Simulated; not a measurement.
# O4BrBi2Dy, PBE: a self-consistent calculation at fixed positions

Program: an electronic-structure code (development build), plane waves with its own PAW datasets. The cell is a crystal's, with a point defect. It was generated, and needn't be a real material.

## Input

Lengths are in Å, energies in eV and positions fractional. Keys for the starting density, mixing and convergence are left out.

```yaml
crystal:
  lattice:
    - [3.891409, 0.018825, -0.011109]
    - [0.018825, 3.838623, -0.001853]
    - [-0.025624, -0.004274, 8.891318]
  atoms:
    - { symbol: O, position: [0.507272, 0.007901, 0.842775] }
    - { symbol: O, position: [0.981834, 0.498374, 0.846048] }
    - { symbol: O, position: [0.484594, 0.010516, 0.152711] }
    - { symbol: O, position: [0.0086, 0.499374, 0.165654] }
    - { symbol: Br, position: [0.010248, 0.996236, 0.496608] }
    - { symbol: Bi, position: [0.495744, 0.509854, 0.714943] }
    - { symbol: Bi, position: [0.505609, 0.496408, 0.281963] }
    - { symbol: Dy, position: [0.982498, 0.996305, 0.997814] }
kpoints:
  mp_grid: { grid: [5, 5, 2], shift: [0.5, 0.0, 0.0] }
magnetization:
  spin_polarized: false
scf:
  occupations: { method: fermi_dirac }
  lower_state_search: "off"
hamiltonian:
  pseudopotentials: { kind: paw }
  xc: pbe
basis:
  ecutwfc: 420
```

## Result

- Free energy: -40452.3042 eV per cell, -5056.5380 eV per atom (its zero depends on the PAW datasets)
- Energy extrapolated to zero smearing: -40451.9557 eV per cell
- Valence electrons: 81
- k-points at the start of the run: 26
- Spin: not polarised

Electrons near each atom are the smooth valence density's integral over a sphere (radii in Å: O 0.95, Br 1.40, Bi 1.40, Dy 1.40). The spheres may overlap, only waves up to 11 Å⁻¹ are summed, and the values aren't ionic charges.

| Atom | Electrons |
|---|---|
| O 1 | 5.69 |
| O 2 | 5.68 |
| O 3 | 5.68 |
| O 4 | 5.69 |
| Br 5 | 6.11 |
| Bi 6 | 12.74 |
| Bi 7 | 12.79 |
| Dy 8 | 17.92 |

Long-wave Fourier components of the smooth valence density, as the integral over the cell of the density times exp(-iG·r), in electrons:

| h k l | d, Å | Re | Im |
|---|---|---|---|
| 0 0 1 | 8.891 | 19.5 | -0.09 |
| 0 0 2 | 4.446 | -7.57 | 0.48 |
| 1 0 0 | 3.891 | -0.68 | 1.48 |
| 0 1 0 | 3.838 | -0.56 | 0.16 |
| 1 0 -1 | 3.572 | 14.7 | 1.99 |
| 1 0 1 | 3.557 | 13.2 | 1.65 |
| 0 1 -1 | 3.525 | 15.3 | -0.67 |
| 0 1 1 | 3.523 | 13.7 | 0.24 |
| 0 0 3 | 2.964 | 1.32 | 1.22 |
| 1 0 -2 | 2.936 | 30.1 | 0.08 |
| 1 0 2 | 2.920 | 26.9 | 2.17 |
| 0 1 -2 | 2.907 | 29.1 | -0.05 |
| 0 1 2 | 2.904 | 29.5 | 0.62 |
| 1 1 0 | 2.746 | 11.4 | 1.09 |

This state isn't known to be the ground state. Spin polarisation was switched off, and a magnetic state may lie much lower.
